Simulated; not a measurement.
# Si2Al, r2SCAN: a self-consistent calculation at fixed positions

Program: an electronic-structure code (development build), plane waves with its own PAW datasets. The cell is a known structure type with other elements put in, at an estimated volume. It was generated, and needn't be a real material.

## Input

Lengths are in Å, energies in eV and positions fractional. Keys for the starting density, mixing and convergence are left out.

```yaml
crystal:
  lattice:
    - [3.593539, 0.0, 0.0]
    - [-1.796769, 3.112096, 0.0]
    - [0.0, 0.0, 4.028426]
  atoms:
    - { symbol: Si, position: [0.3333, 0.6667, 0.5] }
    - { symbol: Si, position: [0.6666, 0.3333, 0.5] }
    - { symbol: Al, position: [0.0, 0.0, 0.0] }
kpoints:
  mp_grid: { grid: [6, 6, 5], shift: [0.0, 0.0, 0.5] }
magnetization:
  spin_polarized: false
scf:
  occupations: { method: fermi_dirac }
  lower_state_search: "off"
hamiltonian:
  pseudopotentials: { kind: paw }
  xc: r2scan
basis:
  ecutwfc: 500
```

## Result

- Free energy: -1815.5796 eV per cell, -605.1932 eV per atom (its zero depends on the PAW datasets)
- Energy extrapolated to zero smearing: -1815.5590 eV per cell
- Valence electrons: 11
- k-points at the start of the run: 39
- Spin: not polarised

Electrons near each atom are the smooth valence density's integral over a sphere (radii in Å: Si 1.40, Al 1.40). The spheres may overlap, only waves up to 11 Å⁻¹ are summed, and the values aren't ionic charges.

| Atom | Electrons |
|---|---|
| Si 1 | 4.26 |
| Si 2 | 4.26 |
| Al 3 | 1.96 |

Long-wave Fourier components of the smooth valence density, as its integral over the cell times exp(-iG·r), in electrons:

| h k l | d, Å | Re | Im |
|---|---|---|---|
| 0 0 1 | 4.028 | -2.85 | 0.00 |
| 1 0 0 | 3.112 | -0.69 | 0.00 |
| 1 -1 0 | 3.112 | -0.69 | 0.00 |
| 0 1 0 | 3.112 | -0.69 | 0.00 |
| 1 0 1 | 2.463 | 0.61 | 0.00 |
| 1 0 -1 | 2.463 | 0.61 | 0.00 |
| 1 -1 1 | 2.463 | 0.61 | 0.00 |
| 1 -1 -1 | 2.463 | 0.61 | 0.00 |
| 0 1 1 | 2.463 | 0.61 | 0.00 |
| 0 1 -1 | 2.463 | 0.61 | 0.00 |
| 0 0 2 | 2.014 | 0.06 | 0.00 |
| 2 -1 0 | 1.797 | -0.54 | 0.00 |
| 1 1 0 | 1.797 | -0.54 | 0.00 |
| 1 -2 0 | 1.797 | -0.54 | 0.00 |

This state isn't known to be the ground state.
